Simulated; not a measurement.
# PSb, PBE: a self-consistent calculation at fixed positions

Program: an electronic-structure code (development build), plane waves with its own PAW datasets. The cell is a known structure type with other elements put in, at an estimated volume. It was generated, and needn't be a real material.

## Input

Lengths are in Å, energies in eV and positions fractional. Keys for the starting density, mixing and convergence are left out.

```yaml
crystal:
  lattice:
    - [0.0, 3.038723, 3.038723]
    - [3.038723, 0.0, 3.038723]
    - [3.038723, 3.038723, 0.0]
  atoms:
    - { symbol: P, position: [0.0, 0.0, 0.0] }
    - { symbol: Sb, position: [0.25, 0.25, 0.25] }
kpoints:
  mp_grid: { grid: [5, 5, 5], shift: [0.0, 0.0, 0.0] }
magnetization:
  spin_polarized: false
scf:
  occupations: { method: methfessel_paxton, width: 0.2233 }
  lower_state_search: "off"
hamiltonian:
  pseudopotentials: { kind: paw }
  xc: pbe
basis:
  ecutwfc: 420
```

## Result

- Free energy: -7239.2158 eV per cell, -3619.6079 eV per atom (its zero depends on the PAW datasets)
- Energy extrapolated to zero smearing: -7239.2141 eV per cell
- Valence electrons: 20
- k-points at the start of the run: 10
- Spin: not polarised

Electrons near each atom are the smooth valence density's integral over a sphere (radii in Å: P 1.39, Sb 1.40). The spheres may overlap, only waves up to 11 Å⁻¹ are summed, and the values aren't ionic charges.

| Atom | Electrons |
|---|---|
| P 1 | 4.45 |
| Sb 2 | 13.07 |

Long-wave Fourier components of the smooth valence density, as its integral over the cell times exp(-iG·r), in electrons:

| h k l | d, Å | Re | Im |
|---|---|---|---|
| 0 0 1 | 3.509 | 2.37 | -9.91 |
| 0 1 0 | 3.509 | 2.37 | -9.91 |
| 1 0 0 | 3.509 | 2.37 | -9.91 |
| 1 1 1 | 3.509 | 2.37 | 9.91 |
| 0 1 1 | 3.039 | -7.14 | 0.00 |
| 1 0 1 | 3.039 | -7.14 | 0.00 |
| 1 1 0 | 3.039 | -7.14 | 0.00 |
| 0 1 -1 | 2.149 | 6.92 | 0.00 |
| 1 0 -1 | 2.149 | 6.92 | 0.00 |
| 1 1 2 | 2.149 | 6.92 | 0.00 |
| 1 2 1 | 2.149 | 6.92 | 0.00 |
| 1 -1 0 | 2.149 | 6.92 | 0.00 |
| 2 1 1 | 2.149 | 6.92 | 0.00 |
| 0 1 2 | 1.832 | 0.06 | 5.23 |

This state isn't known to be the ground state.
